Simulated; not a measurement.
# Zn2AuCuS4, r2SCAN: a self-consistent calculation at fixed positions

Program: an electronic-structure code (development build), plane waves with its own PAW datasets. The cell is a known structure type with other elements put in, at an estimated volume. It was generated, and needn't be a real material.

## Input

Lengths are in Å, energies in eV and positions fractional. Keys for the starting density, mixing and convergence are left out.

```yaml
crystal:
  lattice:
    - [0.0, 5.33630753, 0.0]
    - [5.33630753, 0.0, 0.0]
    - [2.66815426, 2.66815426, -5.26769578]
  atoms:
    - { symbol: Zn, position: [0.75, 0.25, 0.5] }
    - { symbol: Zn, position: [0.25, 0.75, 0.5] }
    - { symbol: Au, position: [0.0, 0.0, 0.0] }
    - { symbol: Cu, position: [0.5, 0.5, 0.0] }
    - { symbol: S, position: [0.62745, 0.62745, 0.25288] }
    - { symbol: S, position: [0.37255, 0.88033, 0.74712] }
    - { symbol: S, position: [0.11967, 0.11967, 0.25288] }
    - { symbol: S, position: [0.88033, 0.37255, 0.74712] }
kpoints:
  mp_grid: { grid: [4, 4, 4], shift: [0.0, 0.0, 0.5] }
magnetization:
  spin_polarized: true
scf:
  occupations: { method: fermi_dirac }
hamiltonian:
  pseudopotentials: { kind: paw }
  xc: r2scan
basis:
  ecutwfc: 500
```

## Result

- Free energy: -30072.3684 eV per cell, -3759.0461 eV per atom (its zero depends on the PAW datasets)
- Energy extrapolated to zero smearing: -30072.2777 eV per cell
- Valence electrons: 86
- k-points at the start of the run: 11
- Spin: collinear, with every site's spin moment under 0.01 μB

Electrons near each atom are the smooth valence density's integral over a sphere (radii in Å: Zn 1.40, Au 1.40, Cu 1.40, S 1.32). The spheres may overlap, only waves up to 11 Å⁻¹ are summed, and the values aren't ionic charges.

| Atom | Electrons |
|---|---|
| Zn 1 | 11.64 |
| Zn 2 | 11.64 |
| Au 3 | 18.31 |
| Cu 4 | 18.66 |
| S 5 | 5.55 |
| S 6 | 5.55 |
| S 7 | 5.55 |
| S 8 | 5.55 |

Long-wave Fourier components of the smooth valence density, as its integral over the cell times exp(-iG·r), in electrons:

| h k l | d, Å | Re | Im |
|---|---|---|---|
| 0 0 1 | 5.268 | 12.0 | 0.00 |
| 0 1 0 | 4.761 | -1.17 | 0.00 |
| 1 0 1 | 4.761 | -1.17 | 0.00 |
| 0 1 1 | 4.761 | -1.17 | 0.00 |
| 1 0 0 | 4.761 | -1.17 | 0.00 |
| 1 1 1 | 3.773 | 10.9 | 0.00 |
| 1 -1 0 | 3.773 | 10.9 | 0.00 |
| 1 1 0 | 3.067 | 43.6 | -10.9 |
| 1 -1 1 | 3.067 | 43.6 | -10.9 |
| 1 1 2 | 3.067 | 43.6 | 10.9 |
| 1 -1 -1 | 3.067 | 43.6 | 10.9 |
| 0 1 -1 | 2.933 | -3.13 | 0.00 |
| 0 1 2 | 2.933 | -3.13 | 0.00 |
| 1 0 2 | 2.933 | -3.13 | 0.00 |

This state isn't known to be the ground state.
